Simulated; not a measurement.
# Te6Ho2, a composed functional: a self-consistent calculation at fixed positions

Program: an electronic-structure code (development build), plane waves with its own PAW datasets. The cell is a crystal's, with a point defect. It was generated, and needn't be a real material.

## Input

Lengths are in Å, energies in eV and positions fractional. Keys for the starting density, mixing and convergence are left out.

```yaml
crystal:
  lattice:
    - [4.26803, 0.008568, 0.039456]
    - [2.108722, -12.409535, -0.142116]
    - [-0.039475, -0.054856, -4.291906]
  atoms:
    - { symbol: Te, position: [0.208164, 0.661102, 0.735411] }
    - { symbol: Ho, position: [0.895814, 0.344566, 0.164183] }
    - { symbol: Te, position: [0.282839, 0.431777, 0.702733] }
    - { symbol: Te, position: [0.71304, 0.57043, 0.215992] }
    - { symbol: Te, position: [0.414003, 0.138364, 0.192347] }
    - { symbol: Te, position: [0.529883, 0.886201, 0.748698] }
    - { symbol: Ho, position: [0.11336, 0.862055, 0.278138] }
    - { symbol: Te, position: [0.920284, 0.145352, 0.676819] }
kpoints:
  mp_grid: { grid: [4, 2, 4], shift: [0.5, 0.0, 0.5] }
magnetization:
  spin_polarized: false
scf:
  occupations: { method: fermi_dirac }
  lower_state_search: "off"
hamiltonian:
  pseudopotentials: { kind: paw }
  xc: { exchange: { rpw86: 0.73, slater: 0.27 }, correlation: pbe }
basis:
  ecutwfc: 420
```

## Result

- Free energy: -64336.4903 eV per cell, -8042.0613 eV per atom (its zero depends on the PAW datasets)
- Energy extrapolated to zero smearing: -64335.7927 eV per cell
- Valence electrons: 138
- k-points at the start of the run: 16
- Spin: not polarised

Electrons near each atom are the smooth valence density's integral over a sphere (radii in Å: Te 1.40, Ho 1.40). The spheres may overlap, only waves up to 11 Å⁻¹ are summed, and the values aren't ionic charges.

| Atom | Electrons |
|---|---|
| Te 1 | 14.05 |
| Ho 2 | 19.03 |
| Te 3 | 14.17 |
| Te 4 | 14.09 |
| Te 5 | 14.10 |
| Te 6 | 14.27 |
| Ho 7 | 19.00 |
| Te 8 | 14.10 |

Long-wave Fourier components of the smooth valence density, as its integral over the cell times exp(-iG·r), in electrons:

| h k l | d, Å | Re | Im |
|---|---|---|---|
| 0 1 0 | 12.411 | -3.35 | -1.95 |
| 0 2 0 | 6.205 | -2.00 | 9.56 |
| 0 0 1 | 4.290 | 2.31 | -6.96 |
| 1 0 0 | 4.208 | 11.7 | -10.4 |
| 1 1 0 | 4.203 | 9.24 | -12.2 |
| 0 3 0 | 4.137 | -19.8 | 5.59 |
| 0 1 1 | 4.088 | -13.1 | -6.79 |
| 0 1 -1 | 4.023 | 1.78 | -6.36 |
| 1 -1 0 | 3.798 | -19.0 | 1.73 |
| 1 2 0 | 3.787 | -7.59 | 12.2 |
| 0 2 1 | 3.572 | 6.93 | 5.47 |
| 0 2 -1 | 3.487 | -10.9 | -1.32 |
| 1 -2 0 | 3.242 | -17.4 | -7.04 |
| 1 3 0 | 3.230 | -3.25 | 2.07 |

This state isn't known to be the ground state.
